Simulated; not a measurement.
# CeGe2Pd2, r2SCAN: a self-consistent calculation at fixed positions

Program: an electronic-structure code (development build), plane waves with its own PAW datasets. The cell is a crystal's, with a point defect. It was generated, and needn't be a real material.

## Input

Lengths are in Å, energies in eV and positions fractional. Keys for the starting density, mixing and convergence are left out.

```yaml
crystal:
  lattice:
    - [-0.067399, 4.239443, 0.018292]
    - [4.351943, -0.067399, -0.01082]
    - [2.154901, 2.064671, -5.126093]
  atoms:
    - { symbol: Ce, position: [0.001348, 0.992625, 0.002974] }
    - { symbol: Ge, position: [0.374909, 0.374428, 0.25207] }
    - { symbol: Ge, position: [0.621551, 0.620624, 0.753835] }
    - { symbol: Pd, position: [0.754317, 0.25155, 0.497089] }
    - { symbol: Pd, position: [0.242375, 0.754908, 0.501877] }
kpoints:
  mp_grid: { grid: [5, 5, 4], shift: [0.0, 0.5, 0.0] }
magnetization:
  spin_polarized: true
scf:
  occupations: { method: cold, width: 0.1836 }
hamiltonian:
  pseudopotentials: { kind: paw }
  xc: r2scan
basis:
  ecutwfc: 500
```

## Result

- Free energy: -29171.1668 eV per cell, -5834.2334 eV per atom (its zero depends on the PAW datasets)
- Energy extrapolated to zero smearing: -29171.1738 eV per cell
- Valence electrons: 76
- k-points at the start of the run: 51
- Spin: collinear
- Total spin moment of the cell: about 1.0 μB

Electrons near each atom are the smooth valence density's integral over a sphere (radii in Å: Ce 1.40, Ge 1.40, Pd 1.40). The spheres may overlap, only waves up to 11 Å⁻¹ are summed, and the values aren't ionic charges. The spin moments are the program's own, from other spheres that don't overlap.

| Atom | Electrons | Spin moment, μB |
|---|---|---|
| Ce 1 | 9.25 | 0.96 |
| Ge 2 | 13.28 | 0.00 |
| Ge 3 | 13.25 | 0.00 |
| Pd 4 | 17.53 | 0.00 |
| Pd 5 | 17.53 | 0.00 |

Long-wave Fourier components of the smooth valence density, as the integral over the cell of the density times exp(-iG·r), in electrons:

| h k l | d, Å | Re | Im |
|---|---|---|---|
| 0 0 1 | 5.130 | -22.3 | -0.26 |
| 0 1 1 | 4.012 | -9.68 | 0.25 |
| 0 1 0 | 3.998 | -8.96 | 0.06 |
| 1 0 0 | 3.928 | -8.19 | -0.22 |
| 1 0 1 | 3.905 | -9.63 | -0.07 |
| 1 -1 0 | 3.084 | 0.53 | -1.09 |
| 1 1 1 | 2.989 | 0.45 | 0.40 |
| 0 1 2 | 2.695 | 17.4 | -0.26 |
| 0 1 -1 | 2.682 | 16.3 | 0.67 |
| 1 0 -1 | 2.672 | 15.1 | 0.40 |
| 1 -1 -1 | 2.654 | 24.6 | 0.45 |
| 1 0 2 | 2.651 | 16.4 | -0.49 |
| 1 -1 1 | 2.632 | 24.4 | 0.45 |
| 1 1 0 | 2.586 | 24.2 | -0.07 |

This state isn't known to be the ground state. An open f shell has many self-consistent states, and a run often ends in a higher one.
